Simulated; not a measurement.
# Np2, a composed functional: a self-consistent calculation at fixed positions

Program: an electronic-structure code (development build), plane waves with its own PAW datasets. The cell matches entry 9008547 of the Crystallography Open Database, at 1.012 times its volume per atom.

## Input

Lengths are in Å, energies in eV and positions fractional. Keys for the starting density, mixing and convergence are left out.

```yaml
crystal:
  lattice:
    - [-1.766987, 1.766987, 1.766987]
    - [1.766987, -1.766987, 1.766987]
    - [3.533974, 3.533974, -3.533974]
  atoms:
    - { symbol: Np, position: [0.0, 0.0, 0.0], spin: 3.0 }
    - { symbol: Np, position: [0.0, 0.0, 0.5], spin: -3.0 }
kpoints:
  mp_grid: { grid: [7, 7, 4], shift: [0.0, 0.0, 0.5] }
magnetization:
  spin_polarized: true
scf:
  occupations: { method: methfessel_paxton, width: 0.0948 }
hamiltonian:
  pseudopotentials: { kind: paw }
  xc: { exchange: rpbe, correlation: lda }
basis:
  ecutwfc: 420
```

## Result

- Free energy: -29386.3271 eV per cell, -14693.1636 eV per atom (its zero depends on the PAW datasets)
- Energy extrapolated to zero smearing: -29386.3274 eV per cell
- Valence electrons: 30
- k-points at the start of the run: 56
- Spin: collinear
- Total spin moment of the cell: about 0.0 μB

Electrons near each atom are the smooth valence density's integral over a sphere (radii in Å: Np 1.40). The spheres may overlap, only waves up to 11 Å⁻¹ are summed, and the values aren't ionic charges. The spin moments are the program's own, from other spheres that don't overlap.

| Atom | Electrons | Spin moment, μB |
|---|---|---|
| Np 1 | 12.57 | 2.91 |
| Np 2 | 12.57 | -2.91 |

Long-wave Fourier components of the smooth valence density, as the integral over the cell of the density times exp(-iG·r), in electrons:

| h k l | d, Å | Re | Im |
|---|---|---|---|
| 0 0 2 | 2.499 | 9.52 | 0.00 |
| 0 1 0 | 2.499 | 9.56 | 0.00 |
| 0 1 -2 | 2.499 | 9.57 | 0.00 |
| 1 0 0 | 2.499 | 9.56 | 0.00 |
| 1 0 -2 | 2.499 | 9.57 | 0.00 |
| 1 -1 0 | 2.499 | 9.56 | 0.00 |
| 1 1 -2 | 1.767 | 3.73 | 0.00 |
| 1 -1 2 | 1.767 | 3.71 | 0.00 |
| 1 -1 -2 | 1.767 | 3.71 | 0.00 |
| 0 1 2 | 1.443 | 1.25 | 0.00 |
| 0 1 -4 | 1.443 | 1.25 | 0.00 |
| 0 2 -2 | 1.443 | 1.31 | 0.00 |
| 1 0 2 | 1.443 | 1.25 | 0.00 |
| 1 0 -4 | 1.443 | 1.25 | 0.00 |

This state isn't known to be the ground state. An open f shell has many self-consistent states, and a run often ends in a higher one.
